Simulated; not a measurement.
# LaNi5, r2SCAN: a self-consistent calculation at fixed positions

Program: an electronic-structure code (development build), plane waves with its own PAW datasets. The cell is a slab in vacuum. It was generated, and needn't be a real material.

## Input

Lengths are in Å, energies in eV and positions fractional. Keys for the starting density, mixing and convergence are left out.

```yaml
crystal:
  lattice:
    - [4.93616, 0.0, 0.0]
    - [-0.187178, -3.914936, 0.0]
    - [0.0, 0.0, 19.97028305]
  atoms:
    - { symbol: La, position: [0.928501, 0.999645, 0.42563243] }
    - { symbol: Ni, position: [0.997184, 0.037351, 0.57436758] }
    - { symbol: Ni, position: [0.433857, 0.99684, 0.49691596] }
    - { symbol: Ni, position: [0.437513, 0.498527, 0.43588657] }
    - { symbol: Ni, position: [0.178055, 0.454889, 0.52876269] }
    - { symbol: Ni, position: [0.661636, 0.53294, 0.53976402] }
kpoints:
  mp_grid: { grid: [4, 5, 1], shift: [0.0, 0.5, 0.0] }
magnetization:
  spin_polarized: false
scf:
  occupations: { method: fermi_dirac, width: 0.0815 }
  lower_state_search: "off"
hamiltonian:
  pseudopotentials: { kind: paw }
  xc: r2scan
efield:
  axis: 3
  dipole_correction: true
basis:
  ecutwfc: 500
```

## Result

- Free energy: -35487.0413 eV per cell, -5914.5069 eV per atom (its zero depends on the PAW datasets)
- Energy extrapolated to zero smearing: -35486.9309 eV per cell
- Valence electrons: 101
- k-points at the start of the run: 11
- Spin: not polarised

Electrons near each atom are the smooth valence density's integral over a sphere (radii in Å: La 1.40, Ni 1.38). The spheres may overlap, only waves up to 11 Å⁻¹ are summed, and the values aren't ionic charges.

| Atom | Electrons |
|---|---|
| La 1 | 8.22 |
| Ni 2 | 17.58 |
| Ni 3 | 17.94 |
| Ni 4 | 17.78 |
| Ni 5 | 18.08 |
| Ni 6 | 17.60 |

Long-wave Fourier components of the smooth valence density, as its integral over the cell times exp(-iG·r), in electrons:

| h k l | d, Å | Re | Im |
|---|---|---|---|
| 0 0 1 | 19.970 | -94.7 | 3.55 |
| 0 0 2 | 9.985 | 77.7 | -7.43 |
| 0 0 3 | 6.657 | -54.2 | 11.5 |
| 0 0 4 | 4.993 | 29.6 | -15.1 |
| 1 0 0 | 4.931 | -8.73 | -10.1 |
| 1 0 1 | 4.787 | 7.61 | 19.8 |
| 1 0 -1 | 4.787 | 11.8 | 0.44 |
| 1 0 2 | 4.421 | -8.31 | -27.5 |
| 1 0 -2 | 4.421 | -16.3 | 7.36 |
| 0 0 5 | 3.994 | -8.37 | 17.7 |
| 1 0 3 | 3.962 | 10.0 | 31.6 |
| 1 0 -3 | 3.962 | 20.6 | -11.9 |
| 0 1 0 | 3.915 | -8.96 | -4.49 |
| 0 1 1 | 3.842 | 10.7 | 7.56 |

This state isn't known to be the ground state.
